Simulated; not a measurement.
# HfC, a composed functional: a self-consistent calculation at fixed positions

Program: an electronic-structure code (development build), plane waves with its own PAW datasets. The cell is strained, with displaced atoms. It was generated, and needn't be a real material.

## Input

Lengths are in Å, energies in eV and positions fractional. Keys for the starting density, mixing and convergence are left out.

```yaml
crystal:
  lattice:
    - [0.00941, 2.212607, 2.225879]
    - [2.197157, -0.000807, 2.236096]
    - [2.196322, 2.221989, 2.8e-05]
  atoms:
    - { symbol: Hf, position: [0.980673, 0.034784, 0.97708] }
    - { symbol: C, position: [0.441388, 0.489297, 0.519756] }
kpoints:
  mp_grid: { grid: [7, 7, 7], shift: [0.0, 0.0, 0.0] }
magnetization:
  spin_polarized: false
scf:
  occupations: { method: gaussian, width: 0.161 }
  lower_state_search: "off"
hamiltonian:
  pseudopotentials: { kind: paw }
  xc: { exchange: r2scan, correlation: pbe }
basis:
  ecutwfc: 500
```

## Result

- Free energy: -15984.4495 eV per cell, -7992.2247 eV per atom (its zero depends on the PAW datasets)
- Energy extrapolated to zero smearing: -15984.4485 eV per cell
- Valence electrons: 30
- k-points at the start of the run: 172
- Spin: not polarised

Electrons near each atom are the smooth valence density's integral over a sphere (radii in Å: Hf 1.40, C 1.06). The spheres may overlap, only waves up to 11 Å⁻¹ are summed, and the values aren't ionic charges.

| Atom | Electrons |
|---|---|
| Hf 1 | 24.74 |
| C 2 | 4.23 |

Long-wave Fourier components of the smooth valence density, as its integral over the cell times exp(-iG·r), in electrons:

| h k l | d, Å | Re | Im |
|---|---|---|---|
| 0 1 0 | 2.560 | 13.1 | -3.52 |
| 1 1 1 | 2.559 | 13.6 | 0.08 |
| 0 0 1 | 2.559 | 13.3 | 2.50 |
| 1 0 0 | 2.545 | 13.4 | 1.12 |
| 1 1 0 | 2.231 | 15.1 | -0.57 |
| 1 0 1 | 2.218 | 14.8 | 3.97 |
| 0 1 1 | 2.192 | 15.0 | -1.09 |
| 0 1 -1 | 1.576 | 8.56 | -2.92 |
| 2 1 1 | 1.569 | 8.80 | 1.77 |
| 1 2 1 | 1.567 | 8.85 | -1.24 |
| 1 1 2 | 1.562 | 8.81 | 1.70 |
| 1 0 -1 | 1.560 | 8.87 | 0.07 |
| 1 -1 0 | 1.556 | 8.41 | 2.95 |
| 1 2 0 | 1.345 | 5.72 | -2.05 |

This state isn't known to be the ground state.
